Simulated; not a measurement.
# Na2N4P2, revPBE0: a self-consistent calculation at fixed positions

Program: an electronic-structure code (development build), plane waves with its own PAW datasets. The cell is strained, with displaced atoms. It was generated, and needn't be a real material.

## Input

Lengths are in Å, energies in eV and positions fractional. Keys for the starting density, mixing and convergence are left out.

```yaml
crystal:
  lattice:
    - [-2.489108, 2.491702, 3.498032]
    - [2.489657, -2.490479, 3.497552]
    - [2.484608, 2.48598, -3.497161]
  atoms:
    - { symbol: Na, position: [0.508646, 0.469702, 0.993052] }
    - { symbol: Na, position: [0.280455, 0.784517, 0.528836] }
    - { symbol: "N", position: [0.345466, 0.268711, 0.384094] }
    - { symbol: "N", position: [0.763706, 0.131871, 0.163864] }
    - { symbol: "N", position: [0.903929, 0.972041, 0.623245] }
    - { symbol: "N", position: [0.984682, 0.602746, 0.873414] }
    - { symbol: P, position: [0.035574, 0.965001, 0.030625] }
    - { symbol: P, position: [0.736739, 0.248674, 0.511443] }
kpoints:
  mp_grid: { grid: [3, 3, 3], shift: [0, 0, 0] }
magnetization:
  spin_polarized: false
scf:
  occupations: { method: gaussian, width: 0.0137 }
hamiltonian:
  pseudopotentials: { kind: paw }
  xc: revpbe0
basis:
  ecutwfc: 420
```

## Result

The hybrid ran on the mesh above. Its free energy and density were then corrected to a 5×5×5 mesh, by adding the change that a revPBE run showed between the two meshes.

- Free energy: -6034.3240 eV per cell, -754.2905 eV per atom (its zero depends on the PAW datasets)
- Valence electrons: 48
- k-points at the start of the run: 14
- Spin: not polarised

Electrons near each atom are the smooth valence density's integral over a sphere (radii in Å: Na 1.40, N 1.02, P 1.39). The spheres may overlap, only waves up to 11 Å⁻¹ are summed, and the values aren't ionic charges.

| Atom | Electrons |
|---|---|
| Na 1 | 8.49 |
| Na 2 | 8.55 |
| N 3 | 5.38 |
| N 4 | 5.27 |
| N 5 | 5.07 |
| N 6 | 5.59 |
| P 7 | 7.58 |
| P 8 | 7.39 |

Long-wave Fourier components of the smooth valence density, as the integral over the cell of the density times exp(-iG·r), in electrons:

| h k l | d, Å | Re | Im |
|---|---|---|---|
| 1 0 0 | 4.056 | -0.86 | -1.31 |
| 0 1 -1 | 4.055 | -1.19 | -0.64 |
| 0 1 0 | 4.054 | 0.00 | -0.18 |
| 1 0 -1 | 4.054 | -1.41 | 2.20 |
| 1 -1 0 | 3.522 | 1.10 | -2.87 |
| 0 0 1 | 3.515 | -0.87 | 0.87 |
| 1 1 -1 | 3.498 | -0.78 | 2.25 |
| 1 -1 1 | 2.489 | 8.75 | -2.61 |
| 1 -1 -1 | 2.487 | 5.66 | -1.02 |
| 2 0 -1 | 2.482 | 14.5 | -11.7 |
| 0 2 -1 | 2.482 | 14.7 | -8.32 |
| 1 1 0 | 2.480 | 12.9 | 5.88 |
| 1 1 -2 | 2.479 | 12.5 | 8.91 |
| 2 -1 0 | 2.123 | -8.30 | 3.86 |

This state isn't known to be the ground state.
